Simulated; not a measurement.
# Mn2K2P2, PBE: a self-consistent calculation at fixed positions

Program: an electronic-structure code (development build), plane waves with its own PAW datasets. The cell is disordered. It was generated, and needn't be a real material.

## Input

Lengths are in Å, energies in eV and positions fractional. Keys for the starting density, mixing and convergence are left out.

```yaml
crystal:
  lattice:
    - [5.948182, 0.039439, -0.017088]
    - [1.444493, 4.353575, -0.371374]
    - [-0.712104, -0.103524, 5.919476]
  atoms:
    - { symbol: Mn, position: [0.684103, 0.30054, 0.42599] }
    - { symbol: Mn, position: [0.426716, 0.003374, 0.605655] }
    - { symbol: K, position: [0.423717, 0.569324, 0.970239] }
    - { symbol: K, position: [0.07605, 0.622098, 0.426585] }
    - { symbol: P, position: [0.75687, 0.942516, 0.051393] }
    - { symbol: P, position: [0.950884, 0.450857, 0.847423] }
kpoints:
  mp_grid: { grid: [3, 4, 3], shift: [0.5, 0.0, 0.0] }
magnetization:
  spin_polarized: false
scf:
  occupations: { method: fermi_dirac }
  lower_state_search: "off"
hamiltonian:
  pseudopotentials: { kind: paw }
  xc: pbe
basis:
  ecutwfc: 420
```

## Result

- Free energy: -12376.4438 eV per cell, -2062.7406 eV per atom (its zero depends on the PAW datasets)
- Energy extrapolated to zero smearing: -12376.2063 eV per cell
- Valence electrons: 58
- k-points at the start of the run: 19
- Spin: not polarised

Electrons near each atom are the smooth valence density's integral over a sphere (radii in Å: Mn 1.40, K 1.40, P 1.39). The spheres may overlap, only waves up to 11 Å⁻¹ are summed, and the values aren't ionic charges.

| Atom | Electrons |
|---|---|
| Mn 1 | 13.98 |
| Mn 2 | 13.90 |
| K 3 | 7.95 |
| K 4 | 7.95 |
| P 5 | 4.23 |
| P 6 | 4.16 |

Long-wave Fourier components of the smooth valence density, as its integral over the cell times exp(-iG·r), in electrons:

| h k l | d, Å | Re | Im |
|---|---|---|---|
| 0 0 1 | 5.888 | -16.1 | 2.28 |
| 1 0 0 | 5.615 | -13.6 | 4.51 |
| 0 1 0 | 4.337 | -2.17 | -4.64 |
| 1 0 -1 | 4.247 | -3.64 | 3.18 |
| 1 1 0 | 4.100 | 2.08 | 3.46 |
| 1 0 1 | 3.902 | 11.6 | -8.49 |
| 0 1 -1 | 3.673 | -4.02 | 2.33 |
| 1 1 -1 | 3.644 | -4.29 | 10.5 |
| 0 1 1 | 3.335 | -8.62 | 15.4 |
| 1 1 1 | 3.141 | 10.2 | -10.6 |
| 1 -1 0 | 3.011 | -19.7 | -7.46 |
| 0 0 2 | 2.944 | 17.1 | 4.57 |
| 2 0 0 | 2.807 | 4.69 | 1.46 |
| 2 1 0 | 2.781 | -4.20 | 17.1 |

This state isn't known to be the ground state.
